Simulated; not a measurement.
# BO4GeLiAs2La2, a composed functional: a self-consistent calculation at fixed positions

Program: an electronic-structure code (development build), plane waves with its own PAW datasets. The cell is a stack of two films. It was generated, and needn't be a real material.

## Input

Lengths are in Å, energies in eV and positions fractional. Keys for the starting density, mixing and convergence are left out.

```yaml
crystal:
  lattice:
    - [4.497073, -0.052055, -0.028366]
    - [2.202154, 3.852104, -0.023598]
    - [-0.07079, -0.026368, 11.304374]
  atoms:
    - { symbol: B, position: [0.455847, 0.240741, 0.191501] }
    - { symbol: O, position: [0.609515, 0.270834, 0.068766] }
    - { symbol: O, position: [0.378512, 0.970267, 0.172408] }
    - { symbol: O, position: [0.153065, 0.526782, 0.223699] }
    - { symbol: O, position: [0.704192, 0.17153, 0.294144] }
    - { symbol: Ge, position: [0.134787, 0.873494, 0.281938] }
    - { symbol: Li, position: [0.797649, 0.57056, 0.096069] }
    - { symbol: As, position: [0.725637, 0.133374, 0.594062] }
    - { symbol: As, position: [0.041089, 0.475179, 0.888114] }
    - { symbol: La, position: [0.053802, 0.472585, 0.441106] }
    - { symbol: La, position: [0.385132, 0.809673, 0.740232] }
kpoints:
  mp_grid: { grid: [5, 5, 2], shift: [0.5, 0.0, 0.5] }
magnetization:
  spin_polarized: false
scf:
  occupations: { method: fermi_dirac }
  lower_state_search: "off"
hamiltonian:
  pseudopotentials: { kind: paw }
  xc: { exchange: { pbe: 0.28, b88: 0.72 }, correlation: lda }
basis:
  ecutwfc: 420
```

## Result

- Free energy: -29482.2321 eV per cell, -2680.2029 eV per atom (its zero depends on the PAW datasets)
- Energy extrapolated to zero smearing: -29482.1215 eV per cell
- Valence electrons: 96
- k-points at the start of the run: 25
- Spin: not polarised

Electrons near each atom are the smooth valence density's integral over a sphere (radii in Å: B 1.15, O 0.95, Ge 1.40, Li 1.40, As 1.40, La 1.40). The spheres may overlap, only waves up to 11 Å⁻¹ are summed, and the values aren't ionic charges.

| Atom | Electrons |
|---|---|
| B 1 | 5.12 |
| O 2 | 5.61 |
| O 3 | 5.92 |
| O 4 | 6.14 |
| O 5 | 5.90 |
| Ge 6 | 14.95 |
| Li 7 | 3.21 |
| As 8 | 14.23 |
| As 9 | 13.88 |
| La 10 | 8.25 |
| La 11 | 8.22 |

Long-wave Fourier components of the smooth valence density, as its integral over the cell times exp(-iG·r), in electrons:

| h k l | d, Å | Re | Im |
|---|---|---|---|
| 0 0 1 | 11.304 | -2.76 | -12.7 |
| 0 0 2 | 5.652 | -16.2 | -1.75 |
| 1 0 0 | 3.930 | 10.6 | -3.26 |
| 0 1 0 | 3.877 | 0.52 | -6.98 |
| 1 1 0 | 3.850 | 3.42 | 12.8 |
| 0 0 3 | 3.768 | -3.02 | 21.5 |
| 1 0 -1 | 3.722 | 9.26 | -5.09 |
| 1 0 1 | 3.702 | -10.4 | -9.36 |
| 0 1 -1 | 3.673 | -15.3 | 9.04 |
| 0 1 1 | 3.662 | -10.4 | -4.81 |
| 1 1 -1 | 3.659 | -17.8 | 2.34 |
| 1 1 1 | 3.630 | -7.53 | -15.6 |
| 1 0 -2 | 3.240 | -12.8 | -5.02 |
| 1 0 2 | 3.214 | 14.3 | 38.8 |

This state isn't known to be the ground state.
